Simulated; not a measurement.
# Ir2Eu4Ga6O, PBE: a self-consistent calculation at fixed positions

Program: an electronic-structure code (development build), plane waves with its own PAW datasets. The cell is a crystal's, with a point defect. It was generated, and needn't be a real material.

## Input

Lengths are in Å, energies in eV and positions fractional. Keys for the starting density, mixing and convergence are left out.

```yaml
crystal:
  lattice:
    - [5.654781, 0.063114, -0.127856]
    - [-2.772732, 4.865337, 0.013853]
    - [-0.195687, -0.088498, 8.383344]
  atoms:
    - { symbol: Ir, position: [0.986423, 0.981733, 0.990346] }
    - { symbol: Ir, position: [0.96026, 0.986943, 0.50741] }
    - { symbol: Eu, position: [0.698956, 0.310732, 0.542954] }
    - { symbol: Eu, position: [0.353785, 0.674283, 0.075619] }
    - { symbol: Eu, position: [0.663534, 0.310962, 0.949353] }
    - { symbol: Eu, position: [0.320395, 0.666974, 0.45535] }
    - { symbol: Ga, position: [0.279952, 0.143287, 0.239261] }
    - { symbol: Ga, position: [0.148903, 0.31269, 0.741693] }
    - { symbol: Ga, position: [0.845152, 0.164266, 0.264709] }
    - { symbol: Ga, position: [0.657016, 0.844104, 0.761083] }
    - { symbol: Ga, position: [0.8433, 0.675362, 0.222642] }
    - { symbol: Ga, position: [0.150325, 0.795208, 0.753874] }
    - { symbol: O, position: [0.263779, 0.631052, 0.703546] }
kpoints:
  mp_grid: { grid: [4, 4, 2], shift: [0.0, 0.0, 0.0] }
magnetization:
  spin_polarized: false
scf:
  occupations: { method: fermi_dirac }
  lower_state_search: "off"
hamiltonian:
  pseudopotentials: { kind: paw }
  xc: pbe
basis:
  ecutwfc: 420
```

## Result

- Free energy: -82175.4245 eV per cell, -6321.1865 eV per atom (its zero depends on the PAW datasets)
- Energy extrapolated to zero smearing: -82173.9217 eV per cell
- Valence electrons: 186
- k-points at the start of the run: 20
- Spin: not polarised

Electrons near each atom are the smooth valence density's integral over a sphere (radii in Å: Ir 1.40, Eu 1.40, Ga 1.40, O 0.95). The spheres may overlap, only waves up to 11 Å⁻¹ are summed, and the values aren't ionic charges.

| Atom | Electrons |
|---|---|
| Ir 1 | 16.09 |
| Ir 2 | 16.02 |
| Eu 3 | 14.97 |
| Eu 4 | 14.89 |
| Eu 5 | 14.86 |
| Eu 6 | 15.03 |
| Ga 7 | 12.28 |
| Ga 8 | 13.40 |
| Ga 9 | 12.33 |
| Ga 10 | 12.46 |
| Ga 11 | 12.28 |
| Ga 12 | 14.29 |
| O 13 | 6.43 |

Long-wave Fourier components of the smooth valence density, as its integral over the cell times exp(-iG·r), in electrons:

| h k l | d, Å | Re | Im |
|---|---|---|---|
| 0 0 1 | 8.376 | -0.69 | 4.92 |
| 1 0 0 | 4.939 | 19.3 | -0.26 |
| 0 1 0 | 4.895 | 14.1 | 6.47 |
| 1 -1 0 | 4.848 | 3.80 | 12.4 |
| 1 0 -1 | 4.351 | -9.65 | 1.24 |
| 0 1 -1 | 4.264 | 7.96 | 4.92 |
| 1 -1 -1 | 4.250 | 15.5 | -1.31 |
| 0 1 1 | 4.190 | -4.61 | -0.40 |
| 0 0 2 | 4.188 | -3.00 | -7.05 |
| 1 0 1 | 4.165 | 2.22 | 0.68 |
| 1 -1 1 | 4.144 | -1.72 | -15.0 |
| 1 0 -2 | 3.276 | -1.55 | 11.5 |
| 1 -1 -2 | 3.216 | -6.06 | -3.17 |
| 0 1 -2 | 3.214 | -6.61 | -9.90 |

This state isn't known to be the ground state.
